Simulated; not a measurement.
# Ta2O5, r2SCAN: a self-consistent calculation at fixed positions

Program: an electronic-structure code (development build), plane waves with its own PAW datasets. The cell is strained, with displaced atoms. It was generated, and needn't be a real material.

## Input

Lengths are in Å, energies in eV and positions fractional. Keys for the starting density, mixing and convergence are left out.

```yaml
crystal:
  lattice:
    - [2.63733106, 2.41748707, -0.01550801]
    - [2.62866667, -2.40785263, 0.03039205]
    - [1.82665518, 0.05768571, -5.5757548]
  atoms:
    - { symbol: Ta, position: [0.20094628, 0.21774443, 0.73419315] }
    - { symbol: Ta, position: [0.79183381, 0.79919808, 0.26720393] }
    - { symbol: O, position: [0.34267167, 0.04278686, 0.06419711] }
    - { symbol: O, position: [0.99851998, 0.64811349, 0.93989355] }
    - { symbol: O, position: [0.76124745, 0.42366816, 0.68147647] }
    - { symbol: O, position: [0.60491723, 0.23832898, 0.31196132] }
    - { symbol: O, position: [0.19372504, 0.79509494, 0.50341027] }
kpoints:
  mp_grid: { grid: [5, 5, 3], shift: [0.0, 0.5, 0.5] }
magnetization:
  spin_polarized: false
scf:
  occupations: { method: fermi_dirac, width: 0.0457 }
  lower_state_search: "off"
hamiltonian:
  pseudopotentials: { kind: paw }
  xc: r2scan
basis:
  ecutwfc: 500
```

## Result

- Free energy: -22733.7652 eV per cell, -3247.6807 eV per atom (its zero depends on the PAW datasets)
- Energy extrapolated to zero smearing: -22733.7652 eV per cell
- Valence electrons: 56
- k-points at the start of the run: 38
- Spin: not polarised

Electrons near each atom are the smooth valence density's integral over a sphere (radii in Å: Ta 1.40, O 0.95). The spheres may overlap, only waves up to 11 Å⁻¹ are summed, and the values aren't ionic charges.

| Atom | Electrons |
|---|---|
| Ta 1 | 11.75 |
| Ta 2 | 11.90 |
| O 3 | 5.77 |
| O 4 | 5.79 |
| O 5 | 5.96 |
| O 6 | 6.01 |
| O 7 | 5.81 |

Long-wave Fourier components of the smooth valence density, as its integral over the cell times exp(-iG·r), in electrons:

| h k l | d, Å | Re | Im |
|---|---|---|---|
| 0 0 1 | 5.580 | -1.67 | -0.10 |
| 0 1 0 | 3.479 | 2.93 | 0.01 |
| 1 0 0 | 3.470 | 4.54 | -0.69 |
| 1 0 1 | 3.304 | 11.5 | 4.58 |
| 0 1 1 | 3.260 | 10.4 | -7.18 |
| 0 0 2 | 2.790 | -6.92 | -0.46 |
| 0 1 -1 | 2.718 | -5.76 | 7.36 |
| 1 0 -1 | 2.686 | -6.92 | -8.18 |
| 1 1 1 | 2.605 | -0.05 | 0.08 |
| 1 1 0 | 2.505 | -6.31 | 0.74 |
| 1 0 2 | 2.466 | -1.42 | -8.64 |
| 0 1 2 | 2.427 | -1.84 | 8.11 |
| 1 -1 0 | 2.412 | -1.41 | -14.4 |
| 1 1 2 | 2.239 | -4.01 | 1.03 |

This state isn't known to be the ground state.
